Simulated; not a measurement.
# Sc2, PBE: a self-consistent calculation at fixed positions

Program: an electronic-structure code (development build), plane waves with its own PAW datasets. The cell matches entry 1538062 of the Crystallography Open Database, at 0.998 times its volume per atom.

## Input

Lengths are in Å, energies in eV and positions fractional. Keys for the starting density, mixing and convergence are left out.

```yaml
crystal:
  lattice:
    - [3.293319, 0.0, 0.0]
    - [-1.64666, 2.852099, 0.0]
    - [0.0, 0.0, 5.27071]
  atoms:
    - { symbol: Sc, position: [0.3333, 0.6667, 0.25] }
    - { symbol: Sc, position: [0.6666, 0.3333, 0.75] }
kpoints:
  mp_grid: { grid: [6, 6, 4], shift: [0.0, 0.0, 0.0] }
magnetization:
  spin_polarized: false
scf:
  occupations: { method: fermi_dirac }
  lower_state_search: "off"
hamiltonian:
  pseudopotentials: { kind: paw }
  xc: pbe
basis:
  ecutwfc: 420
```

## Result

- Free energy: -4271.6828 eV per cell, -2135.8414 eV per atom (its zero depends on the PAW datasets)
- Energy extrapolated to zero smearing: -4271.6223 eV per cell
- Valence electrons: 22
- k-points at the start of the run: 39
- Spin: not polarised

Electrons near each atom are the smooth valence density's integral over a sphere (radii in Å: Sc 1.40). The spheres may overlap, only waves up to 11 Å⁻¹ are summed, and the values aren't ionic charges.

| Atom | Electrons |
|---|---|
| Sc 1 | 9.48 |
| Sc 2 | 9.48 |

Long-wave Fourier components of the smooth valence density, as its integral over the cell times exp(-iG·r), in electrons:

| h k l | d, Å | Re | Im |
|---|---|---|---|
| 0 1 0 | 2.852 | -5.99 | 0.00 |
| 1 0 0 | 2.852 | -5.99 | 0.00 |
| 1 -1 0 | 2.852 | -5.99 | 0.00 |
| 0 0 2 | 2.635 | -11.1 | 0.00 |
| 0 1 1 | 2.508 | 9.20 | 0.00 |
| 0 1 -1 | 2.508 | -9.20 | 0.00 |
| 1 0 1 | 2.508 | -9.20 | 0.00 |
| 1 0 -1 | 2.508 | 9.20 | 0.00 |
| 1 -1 1 | 2.508 | 9.20 | 0.00 |
| 1 -1 -1 | 2.508 | -9.20 | 0.00 |
| 0 1 2 | 1.936 | 4.00 | 0.00 |
| 0 1 -2 | 1.936 | 4.00 | 0.00 |
| 1 0 2 | 1.936 | 4.00 | 0.00 |
| 1 0 -2 | 1.936 | 4.00 | 0.00 |

This state isn't known to be the ground state.
